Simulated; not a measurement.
# Pr2Cs2Cl2Se6, r2SCAN: a self-consistent calculation at fixed positions

Program: an electronic-structure code (development build), plane waves with its own PAW datasets. The cell is a known structure type with other elements put in, at an estimated volume. It was generated, and needn't be a real material.

## Input

Lengths are in Å, energies in eV and positions fractional. Keys for the starting density, mixing and convergence are left out.

```yaml
crystal:
  lattice:
    - [4.366649, 0.0, 0.0]
    - [2.183324, -7.893472, 0.0]
    - [0.0, 0.0, -11.376786]
  atoms:
    - { symbol: Pr, position: [0.0, 0.0, 0.0] }
    - { symbol: Pr, position: [0.0, 0.0, 0.5] }
    - { symbol: Cs, position: [0.74229, 0.51542, 0.75] }
    - { symbol: Cs, position: [0.25771, 0.48458, 0.25] }
    - { symbol: Cl, position: [0.46007, 0.07986, 0.75] }
    - { symbol: Cl, position: [0.53993, 0.92014, 0.25] }
    - { symbol: Se, position: [0.06055, 0.8789, 0.75] }
    - { symbol: Se, position: [0.93945, 0.1211, 0.25] }
    - { symbol: Se, position: [0.37708, 0.24584, 0.94766] }
    - { symbol: Se, position: [0.62292, 0.75416, 0.44766] }
    - { symbol: Se, position: [0.62292, 0.75416, 0.05234] }
    - { symbol: Se, position: [0.37708, 0.24584, 0.55234] }
kpoints:
  mp_grid: { grid: [4, 3, 2], shift: [0.5, 0.0, 0.0] }
magnetization:
  spin_polarized: false
scf:
  occupations: { method: fermi_dirac }
  lower_state_search: standard
hamiltonian:
  pseudopotentials: { kind: paw }
  xc: r2scan
basis:
  ecutwfc: 500
```

## Result

- Free energy: -60313.7956 eV per cell, -5026.1496 eV per atom (its zero depends on the PAW datasets)
- Energy extrapolated to zero smearing: -60313.4649 eV per cell
- Valence electrons: 154
- k-points at the start of the run: 12
- Spin: not polarised

Electrons near each atom are the smooth valence density's integral over a sphere (radii in Å: Pr 1.40, Cs 1.40, Cl 1.28, Se 1.40). The spheres may overlap, only waves up to 11 Å⁻¹ are summed, and the values aren't ionic charges.

| Atom | Electrons |
|---|---|
| Pr 1 | 10.28 |
| Pr 2 | 10.28 |
| Cs 3 | 6.69 |
| Cs 4 | 6.69 |
| Cl 5 | 6.15 |
| Cl 6 | 6.15 |
| Se 7 | 14.97 |
| Se 8 | 14.97 |
| Se 9 | 14.97 |
| Se 10 | 14.97 |
| Se 11 | 14.97 |
| Se 12 | 14.97 |

Long-wave Fourier components of the smooth valence density, as its integral over the cell times exp(-iG·r), in electrons:

| h k l | d, Å | Re | Im |
|---|---|---|---|
| 0 1 0 | 7.894 | 41.9 | 0.00 |
| 0 1 1 | 6.485 | 3.12 | 0.00 |
| 0 1 -1 | 6.485 | -3.12 | 0.00 |
| 0 0 2 | 5.688 | 12.2 | 0.00 |
| 0 1 2 | 4.615 | 0.55 | 0.00 |
| 0 1 -2 | 4.615 | 0.55 | 0.00 |
| 1 1 0 | 4.209 | -6.98 | 0.00 |
| 1 0 0 | 4.209 | -6.98 | 0.00 |
| 1 1 1 | 3.947 | -13.9 | 0.00 |
| 1 1 -1 | 3.947 | 13.9 | 0.00 |
| 1 0 1 | 3.947 | 13.9 | 0.00 |
| 1 0 -1 | 3.947 | -13.9 | 0.00 |
| 0 2 0 | 3.947 | -20.4 | 0.00 |
| 0 2 1 | 3.729 | -14.8 | 0.00 |

This state isn't known to be the ground state.
